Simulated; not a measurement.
# Se4Ho2Rb2, PBE: a self-consistent calculation at fixed positions

Program: an electronic-structure code (development build), plane waves with its own PAW datasets. The cell is strained, with displaced atoms. It was generated, and needn't be a real material.

## Input

Lengths are in Å, energies in eV and positions fractional. Keys for the starting density, mixing and convergence are left out.

```yaml
crystal:
  lattice:
    - [6.106103, 3.628701, 0.060341]
    - [-2.015158, 3.593696, -0.038447]
    - [2.128377, 1.179667, 8.138269]
  atoms:
    - { symbol: Se, position: [0.272913, 0.50418, 0.698252] }
    - { symbol: Se, position: [0.768568, 0.001299, 0.703296] }
    - { symbol: Se, position: [0.23823, 0.002059, 0.296555] }
    - { symbol: Se, position: [0.739479, 0.498541, 0.29931] }
    - { symbol: Ho, position: [0.001159, 0.498087, 0.502457] }
    - { symbol: Ho, position: [0.507491, 0.003036, 0.496228] }
    - { symbol: Rb, position: [0.994211, 0.001502, 0.004042] }
    - { symbol: Rb, position: [0.500388, 0.500672, 0.002257] }
kpoints:
  mp_grid: { grid: [3, 5, 3], shift: [0.0, 0.0, 0.5] }
magnetization:
  spin_polarized: false
scf:
  occupations: { method: fermi_dirac }
  lower_state_search: "off"
hamiltonian:
  pseudopotentials: { kind: paw }
  xc: pbe
basis:
  ecutwfc: 420
```

## Result

- Free energy: -51057.4431 eV per cell, -6382.1804 eV per atom (its zero depends on the PAW datasets)
- Energy extrapolated to zero smearing: -51056.7492 eV per cell
- Valence electrons: 124
- k-points at the start of the run: 23
- Spin: not polarised

Electrons near each atom are the smooth valence density's integral over a sphere (radii in Å: Se 1.40, Ho 1.40, Rb 1.40). The spheres may overlap, only waves up to 11 Å⁻¹ are summed, and the values aren't ionic charges.

| Atom | Electrons |
|---|---|
| Se 1 | 15.06 |
| Se 2 | 15.07 |
| Se 3 | 15.06 |
| Se 4 | 15.09 |
| Ho 5 | 18.87 |
| Ho 6 | 18.87 |
| Rb 7 | 7.48 |
| Rb 8 | 7.48 |

Long-wave Fourier components of the smooth valence density, as its integral over the cell times exp(-iG·r), in electrons:

| h k l | d, Å | Re | Im |
|---|---|---|---|
| 0 0 1 | 8.116 | -41.4 | -0.55 |
| 1 0 0 | 6.785 | -0.27 | 1.09 |
| 1 0 1 | 6.179 | -0.10 | -0.11 |
| 1 0 -1 | 4.583 | 0.34 | -0.42 |
| 0 1 0 | 4.118 | 0.00 | -0.58 |
| 0 0 2 | 4.058 | 0.86 | -0.52 |
| 1 0 2 | 4.048 | -0.90 | -0.47 |
| 0 1 -1 | 3.700 | 1.06 | 1.05 |
| 0 1 1 | 3.645 | 0.10 | -0.13 |
| 1 1 0 | 3.567 | -14.6 | 0.81 |
| 2 0 1 | 3.521 | -14.7 | 1.36 |
| 1 -1 0 | 3.475 | -15.2 | 0.84 |
| 1 1 1 | 3.447 | -7.36 | 0.79 |
| 1 -1 1 | 3.407 | -7.24 | 0.23 |

This state isn't known to be the ground state.
